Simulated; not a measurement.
# BeHf, PBE: a self-consistent calculation at fixed positions

Program: an electronic-structure code (development build), plane waves with its own PAW datasets. The cell is a known structure type with other elements put in, at an estimated volume. It was generated, and needn't be a real material.

## Input

Lengths are in Å, energies in eV and positions fractional. Keys for the starting density, mixing and convergence are left out.

```yaml
crystal:
  lattice:
    - [0.0, 2.375636, 2.375636]
    - [2.375636, 0.0, 2.375636]
    - [2.375636, 2.375636, 0.0]
  atoms:
    - { symbol: Be, position: [0.0, 0.0, 0.0] }
    - { symbol: Hf, position: [0.25, 0.25, 0.25] }
kpoints:
  mp_grid: { grid: [7, 7, 7], shift: [0.0, 0.0, 0.0] }
magnetization:
  spin_polarized: false
scf:
  occupations: { method: gaussian, width: 0.1184 }
  lower_state_search: "off"
hamiltonian:
  pseudopotentials: { kind: paw }
  xc: pbe
basis:
  ecutwfc: 420
```

## Result

- Free energy: -15808.7223 eV per cell, -7904.3612 eV per atom (its zero depends on the PAW datasets)
- Energy extrapolated to zero smearing: -15808.7129 eV per cell
- Valence electrons: 28
- k-points at the start of the run: 20
- Spin: not polarised

Electrons near each atom are the smooth valence density's integral over a sphere (radii in Å: Be 1.31, Hf 1.40). The spheres may overlap, only waves up to 11 Å⁻¹ are summed, and the values aren't ionic charges.

| Atom | Electrons |
|---|---|
| Be 1 | 3.72 |
| Hf 2 | 24.67 |

Long-wave Fourier components of the smooth valence density, as its integral over the cell times exp(-iG·r), in electrons:

| h k l | d, Å | Re | Im |
|---|---|---|---|
| 0 0 1 | 2.743 | 0.56 | -16.3 |
| 0 1 0 | 2.743 | 0.56 | -16.3 |
| 1 0 0 | 2.743 | 0.56 | -16.3 |
| 1 1 1 | 2.743 | 0.56 | 16.3 |
| 0 1 1 | 2.376 | -14.2 | 0.00 |
| 1 0 1 | 2.376 | -14.2 | 0.00 |
| 1 1 0 | 2.376 | -14.2 | 0.00 |
| 0 1 -1 | 1.680 | 9.55 | 0.00 |
| 1 0 -1 | 1.680 | 9.55 | 0.00 |
| 1 1 2 | 1.680 | 9.55 | 0.00 |
| 1 2 1 | 1.680 | 9.55 | 0.00 |
| 1 -1 0 | 1.680 | 9.55 | 0.00 |
| 2 1 1 | 1.680 | 9.55 | 0.00 |
| 0 1 2 | 1.433 | -0.10 | 7.06 |

This state isn't known to be the ground state.
